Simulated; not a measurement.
# Ba2CuBrO2, a composed functional: a self-consistent calculation at fixed positions

Program: an electronic-structure code (development build), plane waves with its own PAW datasets. The cell is strained, with displaced atoms. It was generated, and needn't be a real material.

## Input

Lengths are in Å, energies in eV and positions fractional. Keys for the starting density, mixing and convergence are left out.

```yaml
crystal:
  lattice:
    - [4.37252, 0.165895, 0.030085]
    - [-2.042591, 3.640929, -0.005021]
    - [-2.06946, 1.18485, 9.844916]
  atoms:
    - { symbol: Ba, position: [0.769475, 0.252753, 0.240496] }
    - { symbol: Ba, position: [0.281009, 0.761725, 0.751179] }
    - { symbol: Cu, position: [0.523889, 0.500102, 0.502178], spin: 1.0 }
    - { symbol: Br, position: [0.0177, 0.000792, 0.001288] }
    - { symbol: O, position: [0.425694, 0.567331, 0.31289] }
    - { symbol: O, position: [0.528695, 0.42991, 0.687853] }
kpoints:
  mp_grid: { grid: [3, 3, 1], shift: [0, 0, 0] }
magnetization:
  spin_polarized: true
scf:
  occupations: { method: gaussian, width: 0.2681 }
hamiltonian:
  pseudopotentials: { kind: paw }
  xc:
    exchange: pbe
    correlation: pbe
    exx: [{ coeff: 0.264, omega: 0.939 }, { coeff: 0.13 }]
basis:
  ecutwfc: 420
```

## Result

The hybrid ran on the mesh above. Its free energy and density were then corrected to a 5×5×2 mesh, by adding the change that a PBE run showed between the two meshes.

- Free energy: -22458.2100 eV per cell, -3743.0350 eV per atom (its zero depends on the PAW datasets)
- Valence electrons: 58
- k-points at the start of the run: 5
- Spin: collinear, with every site's spin moment under 0.01 μB

Electrons near each atom are the smooth valence density's integral over a sphere (radii in Å: Ba 1.40, Cu 1.40, Br 1.40, O 0.95). The spheres may overlap, only waves up to 11 Å⁻¹ are summed, and the values aren't ionic charges.

| Atom | Electrons |
|---|---|
| Ba 1 | 7.37 |
| Ba 2 | 7.43 |
| Cu 3 | 18.95 |
| Br 4 | 6.14 |
| O 5 | 5.65 |
| O 6 | 5.70 |

Long-wave Fourier components of the smooth valence density, as its integral over the cell times exp(-iG·r), in electrons:

| h k l | d, Å | Re | Im |
|---|---|---|---|
| 0 0 1 | 9.856 | -15.9 | 0.22 |
| 0 0 2 | 4.928 | 1.47 | -1.16 |
| 1 0 0 | 3.868 | -21.9 | 0.53 |
| 1 0 -1 | 3.752 | 17.0 | 0.17 |
| 0 1 0 | 3.685 | -20.9 | -0.09 |
| 1 -1 -1 | 3.611 | -21.2 | 0.51 |
| 0 1 1 | 3.608 | 17.8 | -0.05 |
| 1 -1 0 | 3.544 | 17.5 | -0.74 |
| 1 0 1 | 3.466 | 28.2 | -3.98 |
| 0 1 -1 | 3.314 | 26.4 | -0.37 |
| 0 0 3 | 3.285 | -3.57 | 0.40 |
| 1 -1 -2 | 3.256 | 25.8 | -3.45 |
| 1 0 -2 | 3.231 | -7.60 | 2.25 |
| 0 1 2 | 3.153 | -9.10 | 0.36 |

This state isn't known to be the ground state.
